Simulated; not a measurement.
# W4Br4S4Cu4, LDA: a self-consistent calculation at fixed positions

Program: an electronic-structure code (development build), plane waves with its own PAW datasets. The cell is a known structure type with other elements put in, then strained and with its atoms displaced. It was generated, and needn't be a real material.

## Input

Lengths are in Å, energies in eV and positions fractional. Keys for the starting density, mixing and convergence are left out.

```yaml
crystal:
  lattice:
    - [9.570204, -0.072615, 0.01878]
    - [-0.066628, 8.898778, -0.29126]
    - [0.007764, -0.131235, 4.009093]
  atoms:
    - { symbol: W, position: [0.256683, 0.215695, 0.513116] }
    - { symbol: W, position: [0.752495, 0.772632, 0.458968] }
    - { symbol: Br, position: [0.24882, 0.981631, 0.006527] }
    - { symbol: Br, position: [0.759041, 0.026988, 0.948941] }
    - { symbol: W, position: [0.489275, 0.49977, 0.496911] }
    - { symbol: W, position: [0.996592, 0.492252, 0.536353] }
    - { symbol: S, position: [0.470632, 0.221088, 0.471744] }
    - { symbol: S, position: [0.506429, 0.743813, 0.500445] }
    - { symbol: S, position: [0.993114, 0.755511, 0.502951] }
    - { symbol: S, position: [0.005391, 0.244336, 0.515375] }
    - { symbol: Br, position: [0.221148, 0.523437, 0.000705] }
    - { symbol: Br, position: [0.74297, 0.453948, 0.946444] }
    - { symbol: Cu, position: [0.57521, 0.198678, 0.976104] }
    - { symbol: Cu, position: [0.432796, 0.787793, 0.017687] }
    - { symbol: Cu, position: [0.091206, 0.778365, 0.977966] }
    - { symbol: Cu, position: [0.933259, 0.200988, 0.014691] }
kpoints:
  mp_grid: { grid: [2, 2, 5], shift: [0.5, 0.5, 0.5] }
magnetization:
  spin_polarized: false
scf:
  occupations: { method: fermi_dirac, width: 0.0111 }
  lower_state_search: "off"
hamiltonian:
  pseudopotentials: { kind: paw }
  xc: lda
basis:
  ecutwfc: 420
```

## Result

- Free energy: -80983.5512 eV per cell, -5061.4719 eV per atom (its zero depends on the PAW datasets)
- Energy extrapolated to zero smearing: -80983.5490 eV per cell
- Valence electrons: 184
- k-points at the start of the run: 10
- Spin: not polarised

Electrons near each atom are the smooth valence density's integral over a sphere (radii in Å: W 1.40, Br 1.40, S 1.32, Cu 1.40). The spheres may overlap, only waves up to 11 Å⁻¹ are summed, and the values aren't ionic charges.

| Atom | Electrons |
|---|---|
| W 1 | 12.50 |
| W 2 | 12.18 |
| Br 3 | 6.12 |
| Br 4 | 6.14 |
| W 5 | 12.27 |
| W 6 | 12.33 |
| S 7 | 5.92 |
| S 8 | 5.90 |
| S 9 | 5.72 |
| S 10 | 5.86 |
| Br 11 | 5.99 |
| Br 12 | 5.93 |
| Cu 13 | 18.65 |
| Cu 14 | 18.72 |
| Cu 15 | 18.80 |
| Cu 16 | 18.90 |

Long-wave Fourier components of the smooth valence density, as its integral over the cell times exp(-iG·r), in electrons:

| h k l | d, Å | Re | Im |
|---|---|---|---|
| 1 0 0 | 9.569 | 0.14 | -2.87 |
| 0 1 0 | 8.884 | -0.89 | -0.60 |
| 1 -1 0 | 6.559 | -12.3 | 2.24 |
| 1 1 0 | 6.463 | 8.12 | -0.51 |
| 2 0 0 | 4.785 | 37.2 | -1.15 |
| 0 2 0 | 4.442 | -54.9 | -7.66 |
| 2 -1 0 | 4.239 | -16.2 | 2.56 |
| 2 1 0 | 4.187 | -8.67 | -0.93 |
| 1 -2 0 | 4.052 | -5.74 | 1.33 |
| 1 2 0 | 4.006 | 6.84 | 2.32 |
| 0 0 1 | 4.003 | 28.1 | 3.99 |
| 0 1 -1 | 3.742 | 26.5 | 2.70 |
| 1 0 1 | 3.697 | 0.51 | 2.55 |
| 1 0 -1 | 3.688 | 0.28 | -3.70 |

This state isn't known to be the ground state.
